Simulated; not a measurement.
# BeBa3O, PBE with spin-orbit coupling: a self-consistent calculation at fixed positions

Program: an electronic-structure code (development build), plane waves with its own PAW datasets. The cell is a known structure type with other elements put in, at an estimated volume. It was generated, and needn't be a real material.

## Input

Lengths are in Å, energies in eV and positions fractional. Keys for the starting density, mixing and convergence are left out.

```yaml
crystal:
  lattice:
    - [5.184053, 0.0, 0.0]
    - [0.0, 5.184053, 0.0]
    - [0.0, 0.0, 5.184053]
  atoms:
    - { symbol: Be, position: [0.0, 0.0, 0.0] }
    - { symbol: Ba, position: [0.0, 0.5, 0.5] }
    - { symbol: Ba, position: [0.5, 0.0, 0.5] }
    - { symbol: Ba, position: [0.5, 0.5, 0.0] }
    - { symbol: O, position: [0.5, 0.5, 0.5] }
kpoints:
  mp_grid: { grid: [4, 4, 4], shift: [0.5, 0.5, 0.5] }
magnetization:
  noncollinear: true
  spin_orbit: true
scf:
  occupations: { method: fermi_dirac, width: 0.0485 }
hamiltonian:
  pseudopotentials: { kind: paw_fr }
  xc: pbe
basis:
  ecutwfc: 420
```

## Result

- Free energy: -18523.8007 eV per cell, -3704.7601 eV per atom (its zero depends on the PAW datasets)
- Energy extrapolated to zero smearing: -18523.7808 eV per cell
- Valence electrons: 38
- k-points at the start of the run: 4
- Spin: spinor wavefunctions, with every site's spin moment under 0.01 μB

Electrons near each atom are the smooth valence density's integral over a sphere (radii in Å: Be 1.31, Ba 1.40, O 0.95). The spheres may overlap, only waves up to 11 Å⁻¹ are summed, and the values aren't ionic charges.

| Atom | Electrons |
|---|---|
| Be 1 | 1.31 |
| Ba 2 | 7.46 |
| Ba 3 | 7.46 |
| Ba 4 | 7.46 |
| O 5 | 5.69 |

Long-wave Fourier components of the smooth valence density, as its integral over the cell times exp(-iG·r), in electrons:

| h k l | d, Å | Re | Im |
|---|---|---|---|
| 0 0 1 | 5.184 | -10.8 | 0.00 |
| 0 1 0 | 5.184 | -10.8 | 0.00 |
| 1 0 0 | 5.184 | -10.8 | 0.00 |
| 0 1 1 | 3.666 | 1.26 | 0.00 |
| 0 1 -1 | 3.666 | 1.26 | 0.00 |
| 1 0 1 | 3.666 | 1.26 | 0.00 |
| 1 0 -1 | 3.666 | 1.26 | 0.00 |
| 1 1 0 | 3.666 | 1.26 | 0.00 |
| 1 -1 0 | 3.666 | 1.26 | 0.00 |
| 1 1 1 | 2.993 | 6.00 | 0.00 |
| 1 1 -1 | 2.993 | 6.00 | 0.00 |
| 1 -1 1 | 2.993 | 6.00 | 0.00 |
| 1 -1 -1 | 2.993 | 6.00 | 0.00 |
| 0 0 2 | 2.592 | 12.0 | 0.00 |

This state isn't known to be the ground state.
